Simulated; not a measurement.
# Hf2V4, r2SCAN: a self-consistent calculation at fixed positions

Program: an electronic-structure code (development build), plane waves with its own PAW datasets. The cell is strained, with displaced atoms. It was generated, and needn't be a real material.

## Input

Lengths are in Å, energies in eV and positions fractional. Keys for the starting density, mixing and convergence are left out.

```yaml
crystal:
  lattice:
    - [-0.011712, 3.77241, 3.66687]
    - [3.88635, -0.057985, 3.713143]
    - [3.833791, 3.766123, -0.005426]
  atoms:
    - { symbol: Hf, position: [0.020848, 0.000195, 0.000515] }
    - { symbol: Hf, position: [0.25447, 0.230647, 0.231587] }
    - { symbol: V, position: [0.597122, 0.64389, 0.64333] }
    - { symbol: V, position: [0.105048, 0.65064, 0.63716] }
    - { symbol: V, position: [0.592187, 0.636876, 0.133015] }
    - { symbol: V, position: [0.612748, 0.100024, 0.581779] }
kpoints:
  mp_grid: { grid: [4, 4, 4], shift: [0.0, 0.0, 0.5] }
magnetization:
  spin_polarized: false
scf:
  occupations: { method: gaussian, width: 0.0123 }
  lower_state_search: "off"
hamiltonian:
  pseudopotentials: { kind: paw }
  xc: r2scan
basis:
  ecutwfc: 500
```

## Result

- Free energy: -43133.2707 eV per cell, -7188.8785 eV per atom (its zero depends on the PAW datasets)
- Energy extrapolated to zero smearing: -43133.2703 eV per cell
- Valence electrons: 104
- k-points at the start of the run: 32
- Spin: not polarised

Electrons near each atom are the smooth valence density's integral over a sphere (radii in Å: Hf 1.40, V 1.40). The spheres may overlap, only waves up to 11 Å⁻¹ are summed, and the values aren't ionic charges.

| Atom | Electrons |
|---|---|
| Hf 1 | 23.89 |
| Hf 2 | 23.86 |
| V 3 | 12.32 |
| V 4 | 12.22 |
| V 5 | 12.22 |
| V 6 | 12.31 |

Long-wave Fourier components of the smooth valence density, as its integral over the cell times exp(-iG·r), in electrons:

| h k l | d, Å | Re | Im |
|---|---|---|---|
| 0 1 0 | 4.429 | 12.9 | -2.59 |
| 1 0 0 | 4.356 | 3.44 | -11.9 |
| 0 0 1 | 4.350 | 8.26 | -7.62 |
| 1 1 1 | 4.340 | 6.61 | 0.30 |
| 0 1 1 | 3.865 | -6.94 | -5.23 |
| 1 0 1 | 3.798 | 1.83 | -3.94 |
| 1 1 0 | 3.692 | -0.17 | -4.61 |
| 1 -1 0 | 2.732 | 31.8 | -1.62 |
| 1 1 2 | 2.687 | 28.9 | 7.87 |
| 1 2 1 | 2.684 | 32.5 | -2.30 |
| 0 1 -1 | 2.666 | 31.9 | 0.46 |
| 1 0 -1 | 2.656 | 31.5 | -6.99 |
| 2 1 1 | 2.629 | 29.2 | 3.97 |
| 0 2 1 | 2.338 | 17.3 | 21.4 |

This state isn't known to be the ground state.
